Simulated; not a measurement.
# O6TaYBa2, a composed functional: a self-consistent calculation at fixed positions

Program: an electronic-structure code (development build), plane waves with its own PAW datasets. The cell is strained, with displaced atoms. It was generated, and needn't be a real material.

## Input

Lengths are in Å, energies in eV and positions fractional. Keys for the starting density, mixing and convergence are left out.

```yaml
crystal:
  lattice:
    - [0.092871, 5.548637, 0.079908]
    - [5.72576, 0.092871, 0.106657]
    - [2.833675, 2.764084, -4.007304]
  atoms:
    - { symbol: O, position: [0.283419, 0.239762, 0.99517] }
    - { symbol: O, position: [0.24587, 0.73, 0.998301] }
    - { symbol: O, position: [0.719794, 0.754534, 0.005168] }
    - { symbol: O, position: [0.757795, 0.278278, 0.002797] }
    - { symbol: Ta, position: [0.501121, 0.501482, 0.999122] }
    - { symbol: O, position: [0.273214, 0.27875, 0.456248] }
    - { symbol: O, position: [0.728907, 0.7269, 0.54473] }
    - { symbol: "Y", position: [0.00362, 0.00235, 0.994441] }
    - { symbol: Ba, position: [0.748109, 0.254942, 0.497898] }
    - { symbol: Ba, position: [0.253496, 0.756215, 0.495705] }
kpoints:
  mp_grid: { grid: [2, 2, 3], shift: [0, 0, 0] }
magnetization:
  spin_polarized: false
scf:
  occupations: { method: gaussian, width: 0.0235 }
hamiltonian:
  pseudopotentials: { kind: paw }
  xc: { preset: r2scan0, exx: 0.4 }
basis:
  ecutwfc: 500
```

## Result

The hybrid ran on the mesh above. Its free energy and density were then corrected to a 4×4×5 mesh, by adding the change that an r2SCAN run showed between the two meshes.

- Free energy: -29151.3109 eV per cell, -2915.1311 eV per atom (its zero depends on the PAW datasets)
- Valence electrons: 80
- k-points at the start of the run: 8
- Spin: not polarised

Electrons near each atom are the smooth valence density's integral over a sphere (radii in Å: O 0.95, Ta 1.40, Y 1.40, Ba 1.40). The spheres may overlap, only waves up to 11 Å⁻¹ are summed, and the values aren't ionic charges.

| Atom | Electrons |
|---|---|
| O 1 | 5.89 |
| O 2 | 5.96 |
| O 3 | 5.90 |
| O 4 | 5.95 |
| Ta 5 | 12.69 |
| O 6 | 5.92 |
| O 7 | 5.92 |
| Y 8 | 9.59 |
| Ba 9 | 7.42 |
| Ba 10 | 7.42 |

Long-wave Fourier components of the smooth valence density, as the integral over the cell of the density times exp(-iG·r), in electrons:

| h k l | d, Å | Re | Im |
|---|---|---|---|
| 0 1 0 | 4.773 | -4.44 | 0.05 |
| 1 0 0 | 4.652 | -5.02 | -0.08 |
| 0 1 1 | 4.613 | -3.67 | 0.28 |
| 1 0 1 | 4.535 | -4.14 | 0.13 |
| 0 0 1 | 4.097 | 15.9 | 0.06 |
| 1 1 1 | 4.047 | 15.2 | -0.69 |
| 1 -1 0 | 3.919 | 15.0 | -0.67 |
| 1 1 0 | 2.947 | 9.27 | -0.76 |
| 0 2 1 | 2.860 | 8.86 | -0.55 |
| 1 -1 1 | 2.840 | 8.45 | 0.07 |
| 1 -1 -1 | 2.824 | 8.12 | -0.69 |
| 1 1 2 | 2.816 | 8.19 | -0.05 |
| 2 0 1 | 2.772 | 8.40 | 0.22 |
| 0 1 -1 | 2.501 | 1.61 | -0.15 |

This state isn't known to be the ground state.
